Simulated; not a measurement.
# CaAl2As2, r2SCAN with spin-orbit coupling: a self-consistent calculation at fixed positions

Program: an electronic-structure code (development build), plane waves with its own PAW datasets. The cell is a known structure type with other elements put in, at an estimated volume. It was generated, and needn't be a real material.

## Input

Lengths are in Å, energies in eV and positions fractional. Keys for the starting density, mixing and convergence are left out.

```yaml
crystal:
  lattice:
    - [4.308675, 0.0, 0.0]
    - [-2.154337, 3.731427, 0.0]
    - [0.0, 0.0, 7.404887]
  atoms:
    - { symbol: Ca, position: [0.0, 0.0, 0.0] }
    - { symbol: Al, position: [0.3333, 0.6667, 0.6293] }
    - { symbol: Al, position: [0.6667, 0.3333, 0.3707] }
    - { symbol: As, position: [0.3333, 0.6667, 0.26217] }
    - { symbol: As, position: [0.6667, 0.3333, 0.73783] }
kpoints:
  mp_grid: { grid: [5, 5, 3], shift: [0.0, 0.0, 0.5] }
magnetization:
  noncollinear: true
  spin_orbit: true
scf:
  occupations: { method: fermi_dirac, width: 0.0287 }
hamiltonian:
  pseudopotentials: { kind: paw_fr }
  xc: r2scan
basis:
  ecutwfc: 500
```

## Result

- Free energy: -12626.9854 eV per cell, -2525.3971 eV per atom (its zero depends on the PAW datasets)
- Energy extrapolated to zero smearing: -12626.9788 eV per cell
- Valence electrons: 46
- k-points at the start of the run: 24
- Spin: spinor wavefunctions, with every site's spin moment under 0.01 μB

Electrons near each atom are the smooth valence density's integral over a sphere (radii in Å: Ca 1.40, Al 1.40, As 1.40). The spheres may overlap, only waves up to 11 Å⁻¹ are summed, and the values aren't ionic charges.

| Atom | Electrons |
|---|---|
| Ca 1 | 8.36 |
| Al 2 | 1.96 |
| Al 3 | 1.96 |
| As 4 | 14.14 |
| As 5 | 14.14 |

Long-wave Fourier components of the smooth valence density, as its integral over the cell times exp(-iG·r), in electrons:

| h k l | d, Å | Re | Im |
|---|---|---|---|
| 0 0 1 | 7.405 | 3.50 | 0.00 |
| 0 1 0 | 3.731 | -5.89 | 0.00 |
| 1 0 0 | 3.731 | -5.89 | 0.00 |
| 1 -1 0 | 3.731 | -5.91 | 0.00 |
| 0 0 2 | 3.702 | -16.2 | 0.00 |
| 0 1 1 | 3.332 | 25.0 | 0.00 |
| 0 1 -1 | 3.332 | -10.4 | 0.00 |
| 1 0 1 | 3.332 | -10.4 | 0.00 |
| 1 0 -1 | 3.332 | 25.0 | 0.00 |
| 1 -1 1 | 3.332 | 25.0 | 0.00 |
| 1 -1 -1 | 3.332 | -10.4 | 0.00 |
| 0 1 2 | 2.628 | 11.9 | 0.00 |
| 0 1 -2 | 2.628 | 16.1 | 0.00 |
| 1 0 2 | 2.628 | 16.1 | 0.00 |

This state isn't known to be the ground state.
